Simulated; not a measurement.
# KH, r2SCAN: a self-consistent calculation at fixed positions

Program: an electronic-structure code (development build), plane waves with its own PAW datasets. The cell is a known structure type with other elements put in, at an estimated volume. It was generated, and needn't be a real material.

## Input

Lengths are in Å, energies in eV and positions fractional. Keys for the starting density, mixing and convergence are left out.

```yaml
crystal:
  lattice:
    - [0.0, 3.008267, 3.008267]
    - [3.008267, 0.0, 3.008267]
    - [3.008267, 3.008267, 0.0]
  atoms:
    - { symbol: K, position: [0.0, 0.0, 0.0] }
    - { symbol: H, position: [0.5, 0.5, 0.5] }
kpoints:
  mp_grid: { grid: [5, 5, 5], shift: [0.0, 0.0, 0.0] }
magnetization:
  spin_polarized: false
scf:
  occupations: { method: fermi_dirac }
  lower_state_search: "off"
hamiltonian:
  pseudopotentials: { kind: paw }
  xc: r2scan
basis:
  ecutwfc: 500
```

## Result

- Free energy: -1558.9457 eV per cell, -779.4728 eV per atom (its zero depends on the PAW datasets)
- Energy extrapolated to zero smearing: -1558.9457 eV per cell
- Valence electrons: 10
- k-points at the start of the run: 10
- Spin: not polarised

Electrons near each atom are the smooth valence density's integral over a sphere (radii in Å: K 1.40, H 0.66). The spheres may overlap, only waves up to 11 Å⁻¹ are summed, and the values aren't ionic charges.

| Atom | Electrons |
|---|---|
| K 1 | 7.80 |
| H 2 | 0.59 |

Long-wave Fourier components of the smooth valence density, as its integral over the cell times exp(-iG·r), in electrons:

| h k l | d, Å | Re | Im |
|---|---|---|---|
| 0 0 1 | 3.474 | 4.73 | 0.00 |
| 0 1 0 | 3.474 | 4.73 | 0.00 |
| 1 0 0 | 3.474 | 4.73 | 0.00 |
| 1 1 1 | 3.474 | 4.73 | 0.00 |
| 0 1 1 | 3.008 | 5.93 | 0.00 |
| 1 0 1 | 3.008 | 5.93 | 0.00 |
| 1 1 0 | 3.008 | 5.93 | 0.00 |
| 0 1 -1 | 2.127 | 3.77 | 0.00 |
| 1 0 -1 | 2.127 | 3.77 | 0.00 |
| 1 1 2 | 2.127 | 3.77 | 0.00 |
| 1 2 1 | 2.127 | 3.77 | 0.00 |
| 1 -1 0 | 2.127 | 3.77 | 0.00 |
| 2 1 1 | 2.127 | 3.77 | 0.00 |
| 0 1 2 | 1.814 | 2.06 | 0.00 |

This state isn't known to be the ground state.
